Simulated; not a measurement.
# Sc8Au4, r2SCAN: a self-consistent calculation at fixed positions

Program: an electronic-structure code (development build), plane waves with its own PAW datasets. The cell is a known structure type with other elements put in, then strained and with its atoms displaced. It was generated, and needn't be a real material.

## Input

Lengths are in Å, energies in eV and positions fractional. Keys for the starting density, mixing and convergence are left out.

```yaml
crystal:
  lattice:
    - [6.345506, -0.023313, 0.010576]
    - [-0.017235, 4.719133, -0.021623]
    - [0.014282, -0.039495, 8.644953]
  atoms:
    - { symbol: Sc, position: [0.811087, 0.238183, 0.070283] }
    - { symbol: Sc, position: [0.679843, 0.75926, 0.566373] }
    - { symbol: Sc, position: [0.306177, 0.254108, 0.425996] }
    - { symbol: Sc, position: [0.203185, 0.761492, 0.935411] }
    - { symbol: Au, position: [0.274046, 0.256007, 0.107296] }
    - { symbol: Au, position: [0.218152, 0.741636, 0.601295] }
    - { symbol: Au, position: [0.776364, 0.26706, 0.392525] }
    - { symbol: Au, position: [0.716125, 0.755267, 0.901244] }
    - { symbol: Sc, position: [0.465208, 0.241021, 0.753366] }
    - { symbol: Sc, position: [0.040514, 0.741785, 0.267414] }
    - { symbol: Sc, position: [0.985256, 0.241673, 0.732606] }
    - { symbol: Sc, position: [0.54322, 0.749765, 0.225469] }
kpoints:
  mp_grid: { grid: [3, 4, 2], shift: [0.5, 0.5, 0.0] }
magnetization:
  spin_polarized: false
scf:
  occupations: { method: fermi_dirac }
  lower_state_search: "off"
hamiltonian:
  pseudopotentials: { kind: paw }
  xc: r2scan
basis:
  ecutwfc: 500
```

## Result

- Free energy: -69785.8774 eV per cell, -5815.4898 eV per atom (its zero depends on the PAW datasets)
- Energy extrapolated to zero smearing: -69785.6575 eV per cell
- Valence electrons: 164
- k-points at the start of the run: 12
- Spin: not polarised

Electrons near each atom are the smooth valence density's integral over a sphere (radii in Å: Sc 1.40, Au 1.40). The spheres may overlap, only waves up to 11 Å⁻¹ are summed, and the values aren't ionic charges.

| Atom | Electrons |
|---|---|
| Sc 1 | 9.48 |
| Sc 2 | 9.45 |
| Sc 3 | 9.49 |
| Sc 4 | 9.46 |
| Au 5 | 17.96 |
| Au 6 | 17.95 |
| Au 7 | 17.94 |
| Au 8 | 17.92 |
| Sc 9 | 9.41 |
| Sc 10 | 9.41 |
| Sc 11 | 9.39 |
| Sc 12 | 9.42 |

Long-wave Fourier components of the smooth valence density, as its integral over the cell times exp(-iG·r), in electrons:

| h k l | d, Å | Re | Im |
|---|---|---|---|
| 0 0 1 | 8.645 | -0.12 | -1.97 |
| 1 0 0 | 6.345 | -0.76 | -1.71 |
| 1 0 1 | 5.123 | 0.16 | 0.13 |
| 1 0 -1 | 5.107 | -2.52 | 1.62 |
| 0 1 0 | 4.719 | -0.57 | 0.07 |
| 0 0 2 | 4.322 | 5.23 | -2.16 |
| 0 1 -1 | 4.158 | 20.0 | -1.58 |
| 0 1 1 | 4.126 | -14.6 | 3.80 |
| 1 -1 0 | 3.800 | 0.32 | 2.55 |
| 1 1 0 | 3.773 | -1.40 | -0.88 |
| 1 0 2 | 3.578 | -30.2 | 1.36 |
| 1 0 -2 | 3.567 | 28.8 | 0.68 |
| 1 -1 1 | 3.491 | 17.5 | 3.18 |
| 1 -1 -1 | 3.467 | 19.9 | 2.27 |

This state isn't known to be the ground state.
